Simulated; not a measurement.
# Gd2S4Rb2, PBE: a self-consistent calculation at fixed positions

Program: an electronic-structure code (development build), plane waves with its own PAW datasets. The cell is a slab in vacuum. It was generated, and needn't be a real material. It carries a charge of -2 e.

## Input

Lengths are in Å, energies in eV and positions fractional. Keys for the starting density, mixing and convergence are left out.

```yaml
crystal:
  lattice:
    - [4.069071, 0.0, 0.0]
    - [2.07237, -3.538476, 0.0]
    - [0.0, 0.0, 28.214201]
  atoms:
    - { symbol: Gd, position: [0.293835, 0.303663, 0.187822], spin: 7.0 }
    - { symbol: Gd, position: [0.094581, 0.828948, 0.448963], spin: 7.0 }
    - { symbol: S, position: [0.976334, 0.894412, 0.222315] }
    - { symbol: S, position: [0.63362, 0.519113, 0.49964] }
    - { symbol: S, position: [0.618793, 0.646749, 0.119439] }
    - { symbol: S, position: [0.363332, 0.157998, 0.402491] }
    - { symbol: Rb, position: [0.936634, 0.928287, 0.036732] }
    - { symbol: Rb, position: [0.685077, 0.455625, 0.320252] }
kpoints:
  mp_grid: { grid: [5, 5, 1], shift: [0.5, 0.5, 0.0] }
magnetization:
  spin_polarized: true
scf:
  occupations: { method: fermi_dirac, width: 0.0154 }
hamiltonian:
  pseudopotentials: { kind: paw }
  xc: pbe
total_charge: -2
basis:
  ecutwfc: 420
```

## Result

- Free energy: -28811.2475 eV per cell, -3601.4059 eV per atom (its zero depends on the PAW datasets)
- Energy extrapolated to zero smearing: -28811.2445 eV per cell
- Valence electrons: 80
- k-points at the start of the run: 13
- Spin: collinear
- Total spin moment of the cell: about 13.5 μB

Electrons near each atom are the smooth valence density's integral over a sphere (radii in Å: Gd 1.40, S 1.32, Rb 1.40). The spheres may overlap, only waves up to 11 Å⁻¹ are summed, and the values aren't ionic charges. The spin moments are the program's own, from other spheres that don't overlap.

| Atom | Electrons | Spin moment, μB |
|---|---|---|
| Gd 1 | 15.97 | 6.61 |
| Gd 2 | 15.97 | 6.74 |
| S 3 | 5.65 | -0.02 |
| S 4 | 5.47 | -0.01 |
| S 5 | 5.30 | -0.02 |
| S 6 | 5.52 | -0.01 |
| Rb 7 | 7.49 | 0.00 |
| Rb 8 | 7.51 | -0.05 |

Long-wave Fourier components of the smooth valence density, as the integral over the cell of the density times exp(-iG·r), in electrons:

| h k l | d, Å | Re | Im |
|---|---|---|---|
| 0 0 1 | 28.214 | -10.7 | -45.6 |
| 0 0 2 | 14.107 | 6.63 | -1.35 |
| 0 0 3 | 9.405 | -21.5 | -15.4 |
| 0 0 4 | 7.054 | 7.77 | 23.8 |
| 0 0 5 | 5.643 | 11.1 | -12.0 |
| 0 0 6 | 4.702 | 8.81 | -1.72 |
| 0 0 7 | 4.031 | -1.05 | -24.5 |
| 1 1 0 | 3.544 | 7.85 | 8.83 |
| 0 1 0 | 3.538 | 0.46 | 2.43 |
| 0 0 8 | 3.527 | -19.8 | 4.87 |
| 1 1 1 | 3.516 | -5.00 | 4.98 |
| 1 1 -1 | 3.516 | -16.5 | 1.16 |
| 1 0 0 | 3.511 | 5.42 | -8.71 |
| 0 1 1 | 3.511 | -5.05 | -4.20 |

This state isn't known to be the ground state.
